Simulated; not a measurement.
# AgZn, a composed functional: a self-consistent calculation at fixed positions

Program: an electronic-structure code (development build), plane waves with its own PAW datasets. The cell matches entry 9008800 of the Crystallography Open Database, at 1.008 times its volume per atom.

## Input

Lengths are in Å, energies in eV and positions fractional. Keys for the starting density, mixing and convergence are left out.

```yaml
crystal:
  lattice:
    - [3.164494, 0.0, 0.0]
    - [0.0, 3.164494, 0.0]
    - [0.0, 0.0, 3.164494]
  atoms:
    - { symbol: Ag, position: [0.0, 0.0, 0.0] }
    - { symbol: Zn, position: [0.5, 0.5, 0.5] }
kpoints:
  mp_grid: { grid: [4, 4, 4], shift: [0, 0, 0] }
magnetization:
  spin_polarized: false
scf:
  occupations: { method: fermi_dirac }
hamiltonian:
  pseudopotentials: { kind: paw }
  xc:
    exchange: pbe
    correlation: pbe
    exx: { coeff: 0.101, omega: 0.304 }
basis:
  ecutwfc: 420
```

## Result

The hybrid ran on the mesh above. Its free energy and density were then corrected to a 6×6×6 mesh, by adding the change that a PBE run showed between the two meshes.

- Free energy: -10911.0138 eV per cell, -5455.5069 eV per atom (its zero depends on the PAW datasets)
- Valence electrons: 31
- k-points at the start of the run: 10
- Spin: not polarised

Electrons near each atom are the smooth valence density's integral over a sphere (radii in Å: Ag 1.40, Zn 1.40). The spheres may overlap, only waves up to 11 Å⁻¹ are summed, and the values aren't ionic charges.

| Atom | Electrons |
|---|---|
| Ag 1 | 18.17 |
| Zn 2 | 11.31 |

Long-wave Fourier components of the smooth valence density, as its integral over the cell times exp(-iG·r), in electrons:

| h k l | d, Å | Re | Im |
|---|---|---|---|
| 0 0 1 | 3.164 | 4.44 | 0.00 |
| 0 1 0 | 3.164 | 4.44 | 0.00 |
| 1 0 0 | 3.164 | 4.44 | 0.00 |
| 0 1 1 | 2.238 | 16.6 | 0.00 |
| 0 1 -1 | 2.238 | 16.6 | 0.00 |
| 1 0 1 | 2.238 | 16.6 | 0.00 |
| 1 0 -1 | 2.238 | 16.6 | 0.00 |
| 1 1 0 | 2.238 | 16.6 | 0.00 |
| 1 -1 0 | 2.238 | 16.6 | 0.00 |
| 1 1 1 | 1.827 | 1.39 | 0.00 |
| 1 1 -1 | 1.827 | 1.39 | 0.00 |
| 1 -1 1 | 1.827 | 1.39 | 0.00 |
| 1 -1 -1 | 1.827 | 1.39 | 0.00 |
| 0 0 2 | 1.582 | 10.8 | 0.00 |

This state isn't known to be the ground state.
